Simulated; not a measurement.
# Li2CaF8Hf, PBE: a self-consistent calculation at fixed positions

Program: an electronic-structure code (development build), plane waves with its own PAW datasets. The cell is disordered. It was generated, and needn't be a real material.

## Input

Lengths are in Å, energies in eV and positions fractional. Keys for the starting density, mixing and convergence are left out.

```yaml
crystal:
  lattice:
    - [5.704356, -0.043849, -0.429152]
    - [0.127617, 5.566636, -1.291862]
    - [-0.060664, -0.458239, 4.906425]
  atoms:
    - { symbol: Li, position: [0.419167, 0.487902, 0.636415] }
    - { symbol: Ca, position: [0.78812, 0.366234, 0.11199] }
    - { symbol: F, position: [0.132689, 0.635127, 0.398857] }
    - { symbol: F, position: [0.727898, 0.898926, 0.933635] }
    - { symbol: F, position: [0.462151, 0.043334, 0.995958] }
    - { symbol: F, position: [0.034098, 0.424553, 0.618496] }
    - { symbol: F, position: [0.236425, 0.167456, 0.207843] }
    - { symbol: F, position: [0.93532, 0.671919, 0.886909] }
    - { symbol: F, position: [0.15867, 0.884585, 0.9354] }
    - { symbol: F, position: [0.37491, 0.783577, 0.139734] }
    - { symbol: Hf, position: [0.74264, 0.959639, 0.457246] }
    - { symbol: Li, position: [0.250114, 0.040004, 0.598556] }
kpoints:
  mp_grid: { grid: [3, 4, 4], shift: [0.5, 0.5, 0.5] }
magnetization:
  spin_polarized: false
scf:
  occupations: { method: fermi_dirac }
  lower_state_search: "off"
hamiltonian:
  pseudopotentials: { kind: paw }
  xc: pbe
basis:
  ecutwfc: 420
```

## Result

- Free energy: -24399.0192 eV per cell, -2033.2516 eV per atom (its zero depends on the PAW datasets)
- Energy extrapolated to zero smearing: -24398.8814 eV per cell
- Valence electrons: 98
- k-points at the start of the run: 24
- Spin: not polarised

Electrons near each atom are the smooth valence density's integral over a sphere (radii in Å: Li 1.40, Ca 1.40, F 0.96, Hf 1.40). The spheres may overlap, only waves up to 11 Å⁻¹ are summed, and the values aren't ionic charges.

| Atom | Electrons |
|---|---|
| Li 1 | 2.46 |
| Ca 2 | 8.36 |
| F 3 | 6.64 |
| F 4 | 6.69 |
| F 5 | 6.68 |
| F 6 | 6.62 |
| F 7 | 6.64 |
| F 8 | 6.65 |
| F 9 | 6.66 |
| F 10 | 6.64 |
| Hf 11 | 23.53 |
| Li 12 | 2.68 |

Long-wave Fourier components of the smooth valence density, as its integral over the cell times exp(-iG·r), in electrons:

| h k l | d, Å | Re | Im |
|---|---|---|---|
| 1 0 0 | 5.699 | 7.88 | 11.1 |
| 0 1 0 | 5.423 | 23.8 | 13.7 |
| 0 0 1 | 4.661 | 0.24 | -8.71 |
| 0 1 -1 | 4.258 | 2.37 | 7.73 |
| 1 1 0 | 3.938 | -16.8 | 15.3 |
| 1 -1 0 | 3.920 | -13.9 | 9.98 |
| 1 0 -1 | 3.759 | -4.73 | -16.8 |
| 1 1 -1 | 3.545 | 8.20 | -18.6 |
| 1 0 1 | 3.474 | -7.92 | -3.50 |
| 1 -1 1 | 3.292 | -1.46 | -23.8 |
| 0 1 1 | 3.087 | -3.59 | -2.81 |
| 2 0 0 | 2.850 | -22.3 | -0.90 |
| 1 -1 -1 | 2.774 | -10.4 | -27.3 |
| 0 2 -1 | 2.750 | -13.4 | -5.30 |

This state isn't known to be the ground state.
